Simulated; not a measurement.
# OSiCH4, PBE: a self-consistent calculation at fixed positions

Program: an electronic-structure code (development build), plane waves with its own PAW datasets. The system is an isolated atom, molecule or cluster in a periodic box.

## Input

Lengths are in Å, energies in eV and positions fractional. Keys for the starting density, mixing and convergence are left out.

```yaml
crystal:
  lattice:
    - [10.680999, 0.0, 0.0]
    - [0.0, 12.127583, 0.0]
    - [0.0, 0.0, 12.382774]
  atoms:
    - { symbol: O, position: [0.523400474, 0.630215021, 0.467926964] }
    - { symbol: Si, position: [0.535544273, 0.508215813, 0.466485697] }
    - { symbol: C, position: [0.485517742, 0.425485693, 0.583777396] }
    - { symbol: H, position: [0.580133125, 0.442362567, 0.362164234] }
    - { symbol: H, position: [0.419866875, 0.369784979, 0.563377915] }
    - { symbol: H, position: [0.456534428, 0.478821805, 0.637835766] }
    - { symbol: H, position: [0.561767557, 0.375324168, 0.610704776] }
kpoints:
  mp_grid: { grid: [1, 1, 1], shift: [0.0, 0.0, 0.0] }
magnetization:
  spin_polarized: false
scf:
  occupations: { method: fermi_dirac }
  lower_state_search: "off"
hamiltonian:
  pseudopotentials: { kind: paw }
  xc: pbe
basis:
  ecutwfc: 420
```

## Result

- Free energy: -1516.8089 eV per cell, -216.6870 eV per atom (its zero depends on the PAW datasets)
- Energy extrapolated to zero smearing: -1516.8089 eV per cell
- Valence electrons: 18
- k-points at the start of the run: 1
- Spin: not polarised

Electrons near each atom are the smooth valence density's integral over a sphere (radii in Å: O 0.95, Si 1.40, C 1.06, H 0.66). The spheres may overlap, only waves up to 11 Å⁻¹ are summed, and the values aren't ionic charges.

| Atom | Electrons |
|---|---|
| O 1 | 5.76 |
| Si 2 | 5.19 |
| C 3 | 4.78 |
| H 4 | 0.66 |
| H 5 | 0.97 |
| H 6 | 1.01 |
| H 7 | 0.88 |

Long-wave Fourier components of the smooth valence density, as its integral over the cell times exp(-iG·r), in electrons:

| h k l | d, Å | Re | Im |
|---|---|---|---|
| 0 0 1 | 12.383 | -15.7 | 0.91 |
| 0 1 0 | 12.128 | -14.3 | 1.21 |
| 1 0 0 | 10.681 | -16.7 | 1.42 |
| 0 1 1 | 8.664 | 14.6 | -2.57 |
| 0 1 -1 | 8.664 | 9.98 | -0.83 |
| 1 0 1 | 8.088 | 15.6 | -2.16 |
| 1 0 -1 | 8.088 | 13.6 | -0.32 |
| 1 1 0 | 8.015 | 12.4 | -2.41 |
| 1 -1 0 | 8.015 | 14.0 | 0.20 |
| 1 1 1 | 6.729 | -13.7 | 3.52 |
| 1 1 -1 | 6.729 | -7.54 | 1.88 |
| 1 -1 1 | 6.729 | -10.9 | 0.18 |
| 1 -1 -1 | 6.729 | -13.5 | -1.74 |
| 0 0 2 | 6.191 | 10.1 | -1.13 |

This state isn't known to be the ground state.
